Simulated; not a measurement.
# NiO3La, a composed functional: a self-consistent calculation at fixed positions

Program: an electronic-structure code (development build), plane waves with its own PAW datasets. The cell is a known structure type with other elements put in, then strained and with its atoms displaced. It was generated, and needn't be a real material.

## Input

Lengths are in Å, energies in eV and positions fractional. Keys for the starting density, mixing and convergence are left out.

```yaml
crystal:
  lattice:
    - [3.903695, -0.004318, -0.008942]
    - [-0.004318, 3.90978, 0.005389]
    - [-0.008942, 0.005389, 3.91286]
  atoms:
    - { symbol: Ni, position: [0.510438, 0.519831, 0.521663], spin: 2.0 }
    - { symbol: O, position: [0.508589, 0.463214, 0.00928] }
    - { symbol: O, position: [0.000489, 0.491943, 0.486052] }
    - { symbol: O, position: [0.454583, 0.052603, 0.49701] }
    - { symbol: La, position: [0.98904, 0.93887, 0.010624] }
kpoints:
  mp_grid: { grid: [5, 5, 5], shift: [0, 0, 0] }
magnetization:
  spin_polarized: true
scf:
  occupations: { method: fermi_dirac }
hamiltonian:
  pseudopotentials: { kind: paw }
  xc: { exchange: pbe, correlation: pbe, exx: { coeff: 0.352 } }
basis:
  ecutwfc: 420
```

## Result

- Free energy: -13796.6835 eV per cell, -2759.3367 eV per atom (its zero depends on the PAW datasets)
- Energy extrapolated to zero smearing: -13796.6816 eV per cell
- Valence electrons: 47
- k-points at the start of the run: 63
- Spin: collinear
- Total spin moment of the cell: about 0.3 μB

Electrons near each atom are the smooth valence density's integral over a sphere (radii in Å: Ni 1.38, O 0.95, La 1.40). The spheres may overlap, only waves up to 11 Å⁻¹ are summed, and the values aren't ionic charges. The spin moments are the program's own, from other spheres that don't overlap.

| Atom | Electrons | Spin moment, μB |
|---|---|---|
| Ni 1 | 18.39 | 0.12 |
| O 2 | 5.69 | 0.07 |
| O 3 | 5.70 | 0.10 |
| O 4 | 5.71 | -0.01 |
| La 5 | 8.01 | 0.00 |

Long-wave Fourier components of the smooth valence density, as the integral over the cell of the density times exp(-iG·r), in electrons:

| h k l | d, Å | Re | Im |
|---|---|---|---|
| 0 0 1 | 3.913 | -14.2 | 0.78 |
| 0 1 0 | 3.910 | -14.7 | 0.88 |
| 1 0 0 | 3.904 | -14.1 | 0.17 |
| 1 0 -1 | 2.770 | 11.8 | 2.89 |
| 0 1 1 | 2.769 | 11.6 | -1.10 |
| 1 -1 0 | 2.765 | 12.4 | -3.78 |
| 0 1 -1 | 2.762 | 12.0 | 1.71 |
| 1 1 0 | 2.759 | 11.3 | -0.23 |
| 1 0 1 | 2.757 | 11.5 | -1.19 |
| 1 -1 -1 | 2.264 | 0.76 | -2.06 |
| 1 1 -1 | 2.256 | 0.93 | 2.14 |
| 1 1 1 | 2.254 | 1.67 | 5.30 |
| 1 -1 1 | 2.253 | 0.29 | 1.14 |
| 0 0 2 | 1.956 | 19.8 | -2.66 |

A later search on this cell and these settings reached a state 119 meV per atom lower, so the state above isn't the ground state.
